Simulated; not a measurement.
# Np, PBE: a self-consistent calculation at fixed positions

Program: an electronic-structure code (development build), plane waves with its own PAW datasets. The cell is a known structure type with other elements put in, at an estimated volume. It was generated, and needn't be a real material.

## Input

Lengths are in Å, energies in eV and positions fractional. Keys for the starting density, mixing and convergence are left out.

```yaml
crystal:
  lattice:
    - [-1.843234, 1.843234, 1.843234]
    - [1.843234, -1.843234, 1.843234]
    - [1.843234, 1.843234, -1.843234]
  atoms:
    - { symbol: Np, position: [0.0, 0.0, 0.0] }
kpoints:
  mp_grid: { grid: [7, 7, 7], shift: [0.5, 0.5, 0.5] }
magnetization:
  spin_polarized: false
scf:
  occupations: { method: gaussian, width: 0.0158 }
  lower_state_search: "off"
hamiltonian:
  pseudopotentials: { kind: paw }
  xc: pbe
basis:
  ecutwfc: 420
```

## Result

- Free energy: -14563.5142 eV per cell, -14563.5142 eV per atom (its zero depends on the PAW datasets)
- Energy extrapolated to zero smearing: -14563.5132 eV per cell
- Valence electrons: 15
- k-points at the start of the run: 20
- Spin: not polarised

Electrons near each atom are the smooth valence density's integral over a sphere (radii in Å: Np 1.40). The spheres may overlap, only waves up to 11 Å⁻¹ are summed, and the values aren't ionic charges.

| Atom | Electrons |
|---|---|
| Np 1 | 12.26 |

Long-wave Fourier components of the smooth valence density, as the integral over the cell of the density times exp(-iG·r), in electrons:

| h k l | d, Å | Re | Im |
|---|---|---|---|
| 1 0 0 | 2.607 | 5.09 | 0.00 |
| 0 0 1 | 2.607 | 5.09 | 0.00 |
| 0 1 0 | 2.607 | 5.09 | 0.00 |
| 0 1 -1 | 2.607 | 5.09 | 0.00 |
| 1 0 -1 | 2.607 | 5.09 | 0.00 |
| 1 -1 0 | 2.607 | 5.09 | 0.00 |
| 1 1 -1 | 1.843 | 2.17 | 0.00 |
| 1 -1 1 | 1.843 | 2.17 | 0.00 |
| 1 -1 -1 | 1.843 | 2.17 | 0.00 |
| 0 1 1 | 1.505 | 0.86 | 0.00 |
| 0 1 -2 | 1.505 | 0.86 | 0.00 |
| 0 2 -1 | 1.505 | 0.86 | 0.00 |
| 1 0 1 | 1.505 | 0.86 | 0.00 |
| 1 0 -2 | 1.505 | 0.86 | 0.00 |

This state isn't known to be the ground state.
